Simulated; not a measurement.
# Pr4Bi4Mg2, revPBE: a self-consistent calculation at fixed positions

Program: an electronic-structure code (development build), plane waves with its own PAW datasets. The cell is a known structure type with other elements put in, at an estimated volume. It was generated, and needn't be a real material.

## Input

Lengths are in Å, energies in eV and positions fractional. Keys for the starting density, mixing and convergence are left out.

```yaml
crystal:
  lattice:
    - [8.702214, 0.0, 0.0]
    - [0.0, 8.702214, 0.0]
    - [0.0, 0.0, 4.268552]
  atoms:
    - { symbol: Pr, position: [0.17159, 0.67159, 0.5] }
    - { symbol: Pr, position: [0.32841, 0.17159, 0.5] }
    - { symbol: Pr, position: [0.82841, 0.32841, 0.5] }
    - { symbol: Pr, position: [0.67159, 0.82841, 0.5] }
    - { symbol: Bi, position: [0.37839, 0.87839, 0.0] }
    - { symbol: Bi, position: [0.12161, 0.37839, 0.0] }
    - { symbol: Bi, position: [0.62161, 0.12161, 0.0] }
    - { symbol: Bi, position: [0.87839, 0.62161, 0.0] }
    - { symbol: Mg, position: [0.0, 0.0, 0.0] }
    - { symbol: Mg, position: [0.5, 0.5, 0.0] }
kpoints:
  mp_grid: { grid: [2, 2, 4], shift: [0.0, 0.0, 0.0] }
magnetization:
  spin_polarized: false
scf:
  occupations: { method: fermi_dirac }
  lower_state_search: "off"
hamiltonian:
  pseudopotentials: { kind: paw }
  xc: revpbe
basis:
  ecutwfc: 420
```

## Result

- Free energy: -81251.4217 eV per cell, -8125.1422 eV per atom (its zero depends on the PAW datasets)
- Energy extrapolated to zero smearing: -81250.3660 eV per cell
- Valence electrons: 132
- k-points at the start of the run: 9
- Spin: not polarised

Electrons near each atom are the smooth valence density's integral over a sphere (radii in Å: Pr 1.40, Bi 1.40, Mg 1.40). The spheres may overlap, only waves up to 11 Å⁻¹ are summed, and the values aren't ionic charges.

| Atom | Electrons |
|---|---|
| Pr 1 | 10.39 |
| Pr 2 | 10.39 |
| Pr 3 | 10.39 |
| Pr 4 | 10.39 |
| Bi 5 | 13.00 |
| Bi 6 | 13.00 |
| Bi 7 | 13.00 |
| Bi 8 | 13.00 |
| Mg 9 | 8.69 |
| Mg 10 | 8.69 |

Long-wave Fourier components of the smooth valence density, as its integral over the cell times exp(-iG·r), in electrons:

| h k l | d, Å | Re | Im |
|---|---|---|---|
| 1 1 0 | 6.153 | -17.8 | 0.00 |
| 1 -1 0 | 6.153 | -17.8 | 0.00 |
| 0 2 0 | 4.351 | -0.29 | 0.00 |
| 2 0 0 | 4.351 | -0.29 | 0.00 |
| 0 0 1 | 4.269 | 26.1 | 0.00 |
| 1 2 0 | 3.892 | 5.53 | 0.00 |
| 1 -2 0 | 3.892 | -5.53 | 0.00 |
| 2 1 0 | 3.892 | -5.53 | 0.00 |
| 2 -1 0 | 3.892 | 5.53 | 0.00 |
| 1 1 1 | 3.507 | 1.85 | 0.00 |
| 1 1 -1 | 3.507 | 1.85 | 0.00 |
| 1 -1 1 | 3.507 | 1.85 | 0.00 |
| 1 -1 -1 | 3.507 | 1.85 | 0.00 |
| 2 2 0 | 3.077 | 21.5 | 0.00 |

This state isn't known to be the ground state.
